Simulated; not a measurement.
# Lu4S8Mg2, a composed functional: a self-consistent calculation at fixed positions

Program: an electronic-structure code (development build), plane waves with its own PAW datasets. The cell is a slab in vacuum. It was generated, and needn't be a real material.

## Input

Lengths are in Å, energies in eV and positions fractional. Keys for the starting density, mixing and convergence are left out.

```yaml
crystal:
  lattice:
    - [7.539189, 0.0, 0.0]
    - [3.770222, 6.589506, 0.0]
    - [0.0, 0.0, 22.26259026]
  atoms:
    - { symbol: Lu, position: [0.800397, 0.819296, 0.51803417] }
    - { symbol: Lu, position: [0.621124, 0.674711, 0.38180643] }
    - { symbol: Lu, position: [0.82375, 0.300783, 0.51904896] }
    - { symbol: Lu, position: [0.343645, 0.806773, 0.51705416] }
    - { symbol: S, position: [0.476475, 0.478837, 0.44596829] }
    - { symbol: S, position: [0.997139, 0.969575, 0.44476098] }
    - { symbol: S, position: [0.499945, 0.989208, 0.4474973] }
    - { symbol: S, position: [0.650574, 0.134267, 0.58832325] }
    - { symbol: S, position: [0.664188, 0.629452, 0.58532982] }
    - { symbol: S, position: [0.165536, 0.138653, 0.5850696] }
    - { symbol: S, position: [0.970783, 0.48831, 0.45481505] }
    - { symbol: S, position: [0.150991, 0.657186, 0.58466841] }
    - { symbol: Mg, position: [0.313329, 0.336192, 0.61819358] }
    - { symbol: Mg, position: [0.337387, 0.320747, 0.42091726] }
kpoints:
  mp_grid: { grid: [3, 3, 1], shift: [0.0, 0.0, 0.0] }
magnetization:
  spin_polarized: false
scf:
  occupations: { method: gaussian, width: 0.0105 }
  lower_state_search: "off"
hamiltonian:
  pseudopotentials: { kind: paw }
  xc: { exchange: r2scan, correlation: pbe }
efield:
  axis: 3
  dipole_correction: true
  amplitude: -0.158
basis:
  ecutwfc: 500
```

## Result

- Free energy: -70086.6502 eV per cell, -5006.1893 eV per atom (its zero depends on the PAW datasets)
- Energy extrapolated to zero smearing: -70086.6502 eV per cell
- Valence electrons: 168
- k-points at the start of the run: 5
- Spin: not polarised

Electrons near each atom are the smooth valence density's integral over a sphere (radii in Å: Lu 1.40, S 1.32, Mg 1.40). The spheres may overlap, only waves up to 11 Å⁻¹ are summed, and the values aren't ionic charges.

| Atom | Electrons |
|---|---|
| Lu 1 | 22.94 |
| Lu 2 | 22.72 |
| Lu 3 | 22.84 |
| Lu 4 | 22.86 |
| S 5 | 5.61 |
| S 6 | 5.35 |
| S 7 | 5.60 |
| S 8 | 5.43 |
| S 9 | 5.43 |
| S 10 | 5.39 |
| S 11 | 5.45 |
| S 12 | 5.42 |
| Mg 13 | 9.16 |
| Mg 14 | 9.40 |

Long-wave Fourier components of the smooth valence density, as its integral over the cell times exp(-iG·r), in electrons:

| h k l | d, Å | Re | Im |
|---|---|---|---|
| 0 0 1 | 22.263 | -151 | -1.45 |
| 0 0 2 | 11.131 | 108 | -0.45 |
| 0 0 3 | 7.421 | -57.5 | 6.75 |
| 0 1 0 | 6.590 | -7.64 | 25.1 |
| 1 1 0 | 6.544 | -3.63 | -24.7 |
| 1 0 0 | 6.544 | -19.3 | 22.9 |
| 0 1 1 | 6.319 | 16.3 | -15.9 |
| 0 1 -1 | 6.319 | -8.97 | -29.1 |
| 1 1 1 | 6.279 | -12.9 | 25.7 |
| 1 1 -1 | 6.279 | 13.5 | 17.6 |
| 1 0 1 | 6.278 | 22.9 | -10.0 |
| 1 0 -1 | 6.278 | 4.26 | -32.7 |
| 0 1 2 | 5.670 | -10.1 | 5.83 |
| 0 1 -2 | 5.670 | 22.3 | 26.8 |

This state isn't known to be the ground state.
